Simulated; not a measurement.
# C2Li2, r2SCAN: a self-consistent calculation at fixed positions

Program: an electronic-structure code (development build), plane waves with its own PAW datasets. The cell matches entry 1521871 of the Crystallography Open Database, at 0.964 times its volume per atom.

## Input

Lengths are in Å, energies in eV and positions fractional. Keys for the starting density, mixing and convergence are left out.

```yaml
crystal:
  lattice:
    - [-1.80373132, 2.38614095, 2.68406284]
    - [1.80373132, -2.38614095, 2.68406284]
    - [1.80373132, 2.38614095, -2.68406284]
  atoms:
    - { symbol: C, position: [0.1269, 0.0, 0.1269] }
    - { symbol: C, position: [0.8731, 0.0, 0.8731] }
    - { symbol: Li, position: [0.736, 0.236, 0.5] }
    - { symbol: Li, position: [0.264, 0.764, 0.5] }
kpoints:
  mp_grid: { grid: [5, 6, 6], shift: [0.5, 0.5, 0.0] }
magnetization:
  spin_polarized: false
scf:
  occupations: { method: fermi_dirac }
  lower_state_search: "off"
hamiltonian:
  pseudopotentials: { kind: paw }
  xc: r2scan
basis:
  ecutwfc: 500
```

## Result

- Free energy: -913.8511 eV per cell, -228.4628 eV per atom (its zero depends on the PAW datasets)
- Energy extrapolated to zero smearing: -913.8511 eV per cell
- Valence electrons: 14
- k-points at the start of the run: 90
- Spin: not polarised

Electrons near each atom are the smooth valence density's integral over a sphere (radii in Å: C 1.06, Li 1.40). The spheres may overlap, only waves up to 11 Å⁻¹ are summed, and the values aren't ionic charges.

| Atom | Electrons |
|---|---|
| C 1 | 4.38 |
| C 2 | 4.38 |
| Li 3 | 2.98 |
| Li 4 | 2.98 |

Long-wave Fourier components of the smooth valence density, as its integral over the cell times exp(-iG·r), in electrons:

| h k l | d, Å | Re | Im |
|---|---|---|---|
| 0 1 -1 | 3.567 | 3.49 | 0.00 |
| 1 0 0 | 3.567 | 3.49 | 0.00 |
| 0 1 0 | 2.994 | 5.22 | 0.00 |
| 1 0 -1 | 2.994 | 5.22 | 0.00 |
| 0 0 1 | 2.878 | -0.53 | 0.00 |
| 1 -1 0 | 2.878 | -0.53 | 0.00 |
| 1 1 -1 | 2.684 | 0.83 | 0.00 |
| 1 -1 1 | 2.386 | 3.22 | 0.00 |
| 0 2 -1 | 1.963 | 4.54 | 0.00 |
| 1 1 0 | 1.963 | 4.54 | 0.00 |
| 1 1 -2 | 1.963 | 4.54 | 0.00 |
| 2 0 -1 | 1.963 | 4.54 | 0.00 |
| 0 1 -2 | 1.866 | 0.26 | 0.00 |
| 1 0 1 | 1.866 | 0.26 | 0.00 |

This state isn't known to be the ground state.
